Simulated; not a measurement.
# Si8Te16, PBE: a self-consistent calculation at fixed positions

Program: an electronic-structure code (development build), plane waves with its own PAW datasets. The cell is strained, with displaced atoms. It was generated, and needn't be a real material.

## Input

Lengths are in Å, energies in eV and positions fractional. Keys for the starting density, mixing and convergence are left out.

```yaml
crystal:
  lattice:
    - [2.315224, 3.378811, -6.605882]
    - [-4.314294, 7.072408, 0.274717]
    - [10.715569, 3.744352, 6.533353]
  atoms:
    - { symbol: Si, position: [0.990648, 0.017019, 0.002874] }
    - { symbol: Si, position: [0.990376, 0.503894, 0.991443] }
    - { symbol: Si, position: [0.257021, 0.259772, 0.248882] }
    - { symbol: Si, position: [0.256814, 0.736479, 0.253545] }
    - { symbol: Si, position: [0.505155, 0.012284, 0.499666] }
    - { symbol: Si, position: [0.496541, 0.505346, 0.502007] }
    - { symbol: Si, position: [0.744308, 0.237145, 0.742913] }
    - { symbol: Si, position: [0.751085, 0.766014, 0.750057] }
    - { symbol: Te, position: [0.138702, 0.064378, 0.399042] }
    - { symbol: Te, position: [0.130045, 0.565697, 0.39945] }
    - { symbol: Te, position: [0.393064, 0.324961, 0.65459] }
    - { symbol: Te, position: [0.377542, 0.813048, 0.647413] }
    - { symbol: Te, position: [0.631657, 0.060251, 0.897959] }
    - { symbol: Te, position: [0.629723, 0.571574, 0.893648] }
    - { symbol: Te, position: [0.898385, 0.310623, 0.150328] }
    - { symbol: Te, position: [0.888779, 0.835669, 0.148979] }
    - { symbol: Te, position: [0.108523, 0.180945, 0.843995] }
    - { symbol: Te, position: [0.112888, 0.686447, 0.855928] }
    - { symbol: Te, position: [0.366903, 0.429989, 0.104128] }
    - { symbol: Te, position: [0.352217, 0.935624, 0.099593] }
    - { symbol: Te, position: [0.620755, 0.183166, 0.349015] }
    - { symbol: Te, position: [0.608137, 0.676809, 0.34699] }
    - { symbol: Te, position: [0.876209, 0.432834, 0.599155] }
    - { symbol: Te, position: [0.869407, 0.931399, 0.598455] }
kpoints:
  mp_grid: { grid: [3, 3, 2], shift: [0.0, 0.0, 0.0] }
magnetization:
  spin_polarized: false
scf:
  occupations: { method: fermi_dirac, width: 0.1251 }
  lower_state_search: "off"
hamiltonian:
  pseudopotentials: { kind: paw }
  xc: pbe
basis:
  ecutwfc: 420
```

## Result

- Free energy: -116758.5172 eV per cell, -4864.9382 eV per atom (its zero depends on the PAW datasets)
- Energy extrapolated to zero smearing: -116757.9875 eV per cell
- Valence electrons: 288
- k-points at the start of the run: 10
- Spin: not polarised

Electrons near each atom are the smooth valence density's integral over a sphere (radii in Å: Si 1.40, Te 1.40). The spheres may overlap, only waves up to 11 Å⁻¹ are summed, and the values aren't ionic charges.

| Atom | Electrons |
|---|---|
| Si 1 | 2.82 |
| Si 2 | 2.74 |
| Si 3 | 2.80 |
| Si 4 | 2.78 |
| Si 5 | 2.74 |
| Si 6 | 2.76 |
| Si 7 | 2.78 |
| Si 8 | 2.77 |
| Te 9 | 13.90 |
| Te 10 | 13.93 |
| Te 11 | 13.92 |
| Te 12 | 13.90 |
| Te 13 | 13.93 |
| Te 14 | 13.91 |
| Te 15 | 13.93 |
| Te 16 | 13.91 |
| Te 17 | 13.91 |
| Te 18 | 13.92 |
| Te 19 | 13.93 |
| Te 20 | 13.91 |
| Te 21 | 13.91 |
| Te 22 | 13.92 |
| Te 23 | 13.89 |
| Te 24 | 13.93 |

Long-wave Fourier components of the smooth valence density, as its integral over the cell times exp(-iG·r), in electrons:

| h k l | d, Å | Re | Im |
|---|---|---|---|
| 0 0 1 | 12.912 | -0.47 | 0.13 |
| 0 1 0 | 8.040 | 1.71 | -0.31 |
| 1 0 0 | 7.632 | 2.36 | -2.24 |
| 0 1 -1 | 7.367 | 4.36 | 0.77 |
| 1 0 -1 | 6.646 | 4.54 | 0.14 |
| 1 0 1 | 6.497 | -1.19 | -1.12 |
| 0 0 2 | 6.456 | -2.76 | 0.22 |
| 0 1 1 | 6.387 | 0.92 | -0.66 |
| 1 1 0 | 6.116 | 4.71 | 0.86 |
| 1 1 -1 | 5.856 | -0.06 | 1.37 |
| 0 1 -2 | 5.474 | 3.39 | 4.09 |
| 1 1 1 | 5.249 | -0.48 | -0.98 |
| 1 -1 0 | 5.093 | 1.58 | 2.75 |
| 1 0 -2 | 4.993 | 4.71 | 1.85 |

This state isn't known to be the ground state.
